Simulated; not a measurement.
# S4SnCdCu2, PBE: a self-consistent calculation at fixed positions

Program: an electronic-structure code (development build), plane waves with its own PAW datasets. The cell is a known structure type with other elements put in, then strained and with its atoms displaced. It was generated, and needn't be a real material.

## Input

Lengths are in Å, energies in eV and positions fractional. Keys for the starting density, mixing and convergence are left out.

```yaml
crystal:
  lattice:
    - [0.017804, 5.733237, -0.029813]
    - [5.705743, 0.017804, 0.090796]
    - [2.773029, 2.904661, -5.618435]
  atoms:
    - { symbol: S, position: [0.359922, 0.359782, 0.748422] }
    - { symbol: S, position: [0.574938, 0.114569, 0.287502] }
    - { symbol: S, position: [0.893081, 0.909674, 0.683302] }
    - { symbol: S, position: [0.103432, 0.556098, 0.271278] }
    - { symbol: Sn, position: [0.480625, 0.464204, 0.992564] }
    - { symbol: Cd, position: [0.992636, 0.04833, 0.975488] }
    - { symbol: Cu, position: [0.724483, 0.253281, 0.549981], spin: 1, spin_axis: [-0.81591, 0.45583, 0.35567] }
    - { symbol: Cu, position: [0.217567, 0.77402, 0.532409], spin: 1, spin_axis: [0.6864, 0.5321, -0.4957] }
kpoints:
  mp_grid: { grid: [4, 4, 3], shift: [0.0, 0.5, 0.5] }
magnetization:
  noncollinear: true
  spin_orbit: false
scf:
  occupations: { method: fermi_dirac, width: 0.0741 }
hamiltonian:
  pseudopotentials: { kind: paw }
  xc: pbe
total_charge: 2
basis:
  ecutwfc: 420
```

## Result

- Free energy: -31152.0348 eV per cell, -3894.0044 eV per atom (its zero depends on the PAW datasets)
- Energy extrapolated to zero smearing: -31151.9663 eV per cell
- Valence electrons: 94
- k-points at the start of the run: 24
- Spin: spinor wavefunctions, with every site's spin moment under 0.01 μB

Electrons near each atom are the smooth valence density's integral over a sphere (radii in Å: S 1.32, Sn 1.40, Cd 1.40, Cu 1.40). The spheres may overlap, only waves up to 11 Å⁻¹ are summed, and the values aren't ionic charges.

| Atom | Electrons |
|---|---|
| S 1 | 5.47 |
| S 2 | 5.15 |
| S 3 | 5.34 |
| S 4 | 5.11 |
| Sn 5 | 12.13 |
| Cd 6 | 18.66 |
| Cu 7 | 18.52 |
| Cu 8 | 18.47 |

Long-wave Fourier components of the smooth valence density, as its integral over the cell times exp(-iG·r), in electrons:

| h k l | d, Å | Re | Im |
|---|---|---|---|
| 0 0 1 | 5.647 | -8.43 | 11.8 |
| 0 1 0 | 5.157 | 7.77 | -10.2 |
| 1 0 1 | 5.134 | 2.42 | 1.21 |
| 1 0 0 | 5.090 | 7.00 | -1.78 |
| 0 1 1 | 5.027 | 4.05 | -4.29 |
| 1 1 1 | 4.056 | -7.38 | 8.47 |
| 1 -1 0 | 4.030 | -6.09 | -3.59 |
| 1 -1 1 | 3.328 | 50.8 | 18.2 |
| 1 1 0 | 3.318 | 49.6 | 13.4 |
| 1 1 2 | 3.271 | 51.8 | -19.1 |
| 1 -1 -1 | 3.235 | 47.9 | 5.38 |
| 0 1 -1 | 3.188 | -0.41 | -9.57 |
| 1 0 2 | 3.162 | 10.1 | 1.10 |
| 1 0 -1 | 3.132 | 5.52 | -2.89 |

This state isn't known to be the ground state.
